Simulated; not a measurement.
# I6B2, r2SCAN: a self-consistent calculation at fixed positions

Program: an electronic-structure code (development build), plane waves with its own PAW datasets. The cell is a known structure type with other elements put in, at an estimated volume. It was generated, and needn't be a real material.

## Input

Lengths are in Å, energies in eV and positions fractional. Keys for the starting density, mixing and convergence are left out.

```yaml
crystal:
  lattice:
    - [3.518965, 6.095021, 0.0]
    - [-3.518965, 6.095021, 0.0]
    - [0.0, 0.0, 7.581981]
  atoms:
    - { symbol: I, position: [0.0455, 0.3308, 0.25], spin: 0.125 }
    - { symbol: I, position: [0.6692, 0.3763, 0.75], spin: 0.125 }
    - { symbol: I, position: [0.6237, 0.0455, 0.25], spin: 0.125 }
    - { symbol: I, position: [0.9545, 0.6692, 0.75], spin: 0.125 }
    - { symbol: I, position: [0.3308, 0.6237, 0.25], spin: 0.125 }
    - { symbol: I, position: [0.3763, 0.9545, 0.75], spin: 0.125 }
    - { symbol: B, position: [0.3333, 0.3334, 0.25], spin: 0.125 }
    - { symbol: B, position: [0.6666, 0.6667, 0.75], spin: 0.125 }
kpoints:
  mp_grid: { grid: [3, 3, 3], shift: [0.0, 0.0, 0.0] }
magnetization:
  spin_polarized: true
scf:
  occupations: { method: fermi_dirac, width: 0.0792 }
hamiltonian:
  pseudopotentials: { kind: paw }
  xc: r2scan
basis:
  ecutwfc: 500
total_charge: -1.0
```

## Result

- Free energy: -45476.0688 eV per cell, -5684.5086 eV per atom (its zero depends on the PAW datasets)
- Energy extrapolated to zero smearing: -45476.0229 eV per cell
- Valence electrons: 109
- k-points at the start of the run: 10
- Spin: collinear
- Total spin moment of the cell: about 1.0 μB

Electrons near each atom are the smooth valence density's integral over a sphere (radii in Å: I 1.40, B 1.15). The spheres may overlap, only waves up to 11 Å⁻¹ are summed, and the values aren't ionic charges. The spin moments are the program's own, from other spheres that don't overlap.

| Atom | Electrons | Spin moment, μB |
|---|---|---|
| I 1 | 15.27 | 0.00 |
| I 2 | 15.27 | 0.00 |
| I 3 | 15.27 | 0.00 |
| I 4 | 15.27 | 0.00 |
| I 5 | 15.27 | 0.00 |
| I 6 | 15.27 | 0.00 |
| B 7 | 3.19 | 0.22 |
| B 8 | 3.19 | 0.22 |

Long-wave Fourier components of the smooth valence density, as its integral over the cell times exp(-iG·r), in electrons:

| h k l | d, Å | Re | Im |
|---|---|---|---|
| 0 1 0 | 6.095 | -9.46 | 0.00 |
| 1 0 0 | 6.095 | -9.46 | 0.00 |
| 1 1 0 | 6.095 | -9.46 | 0.00 |
| 0 1 1 | 4.750 | -15.9 | 0.00 |
| 0 1 -1 | 4.750 | 15.9 | 0.00 |
| 1 0 1 | 4.750 | -15.9 | 0.00 |
| 1 0 -1 | 4.750 | 15.9 | 0.00 |
| 1 1 1 | 4.750 | 15.9 | 0.00 |
| 1 1 -1 | 4.750 | -15.9 | 0.00 |
| 0 0 2 | 3.791 | -75.3 | 0.00 |
| 1 -1 0 | 3.519 | -28.0 | 0.00 |
| 1 2 0 | 3.519 | -28.0 | 0.00 |
| 2 1 0 | 3.519 | -28.0 | 0.00 |
| 0 1 2 | 3.219 | 6.62 | 0.00 |

This state isn't known to be the ground state.
